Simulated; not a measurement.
# Ba2H2I2Sm2Pd2K2O6, PBE: a self-consistent calculation at fixed positions

Program: an electronic-structure code (development build), plane waves with its own PAW datasets. The cell is a stack of two films. It was generated, and needn't be a real material.

## Input

Lengths are in Å, energies in eV and positions fractional. Keys for the starting density, mixing and convergence are left out.

```yaml
crystal:
  lattice:
    - [7.51218, 0.001593, 0.002035]
    - [0.000917, 4.395622, -0.027591]
    - [0.003175, -0.07477, 11.357477]
  atoms:
    - { symbol: Ba, position: [0.580268, 0.048086, 0.34657] }
    - { symbol: Ba, position: [0.192456, 0.54359, 0.115249] }
    - { symbol: H, position: [0.380331, 0.042964, 0.115116] }
    - { symbol: H, position: [0.393352, 0.542138, 0.348237] }
    - { symbol: I, position: [0.065434, 0.034437, 0.346804] }
    - { symbol: I, position: [0.708338, 0.55264, 0.119958] }
    - { symbol: Sm, position: [0.094775, 0.472341, 0.716865] }
    - { symbol: Sm, position: [0.348718, 0.975616, 0.902371] }
    - { symbol: Pd, position: [0.337244, 0.966995, 0.58106] }
    - { symbol: Pd, position: [0.882326, 0.97032, 0.570063] }
    - { symbol: K, position: [0.83516, 0.974651, 0.906204] }
    - { symbol: K, position: [0.615893, 0.466769, 0.703797] }
    - { symbol: O, position: [0.128878, 0.471196, 0.883025] }
    - { symbol: O, position: [0.31384, 0.974071, 0.733791] }
    - { symbol: O, position: [0.908466, 0.469983, 0.573127] }
    - { symbol: O, position: [0.306426, 0.475861, 0.582233] }
    - { symbol: O, position: [0.900053, 0.967217, 0.71498] }
    - { symbol: O, position: [0.534942, 0.476096, 0.90235] }
kpoints:
  mp_grid: { grid: [3, 4, 2], shift: [0.5, 0.5, 0.0] }
magnetization:
  spin_polarized: false
scf:
  occupations: { method: fermi_dirac }
  lower_state_search: "off"
hamiltonian:
  pseudopotentials: { kind: paw }
  xc: pbe
basis:
  ecutwfc: 420
```

## Result

- Free energy: -63867.5957 eV per cell, -3548.1998 eV per atom (its zero depends on the PAW datasets)
- Energy extrapolated to zero smearing: -63866.8724 eV per cell
- Valence electrons: 178
- k-points at the start of the run: 12
- Spin: not polarised

Electrons near each atom are the smooth valence density's integral over a sphere (radii in Å: Ba 1.40, H 0.66, I 1.40, Sm 1.40, Pd 1.40, K 1.40, O 0.95). The spheres may overlap, only waves up to 11 Å⁻¹ are summed, and the values aren't ionic charges.

| Atom | Electrons |
|---|---|
| Ba 1 | 7.35 |
| Ba 2 | 7.37 |
| H 3 | 0.63 |
| H 4 | 0.61 |
| I 5 | 15.10 |
| I 6 | 15.14 |
| Sm 7 | 14.22 |
| Sm 8 | 13.97 |
| Pd 9 | 17.67 |
| Pd 10 | 17.98 |
| K 11 | 7.96 |
| K 12 | 7.97 |
| O 13 | 5.72 |
| O 14 | 5.89 |
| O 15 | 5.57 |
| O 16 | 5.55 |
| O 17 | 5.89 |
| O 18 | 5.51 |

Long-wave Fourier components of the smooth valence density, as its integral over the cell times exp(-iG·r), in electrons:

| h k l | d, Å | Re | Im |
|---|---|---|---|
| 0 0 1 | 11.357 | -15.8 | 37.2 |
| 1 0 0 | 7.512 | 13.1 | -13.6 |
| 1 0 1 | 6.267 | -2.57 | 8.06 |
| 1 0 -1 | 6.264 | -32.3 | 2.01 |
| 0 0 2 | 5.678 | -0.40 | -18.9 |
| 1 0 2 | 4.531 | 4.66 | 0.23 |
| 1 0 -2 | 4.529 | -17.9 | 6.23 |
| 0 1 0 | 4.395 | 17.5 | 4.75 |
| 0 1 -1 | 4.117 | -27.7 | 2.35 |
| 0 1 1 | 4.081 | -28.6 | 6.06 |
| 1 1 0 | 3.794 | 2.48 | -12.1 |
| 1 -1 0 | 3.793 | 7.47 | -7.83 |
| 0 0 3 | 3.786 | 8.28 | 22.0 |
| 2 0 0 | 3.756 | -8.98 | 13.6 |

This state isn't known to be the ground state.
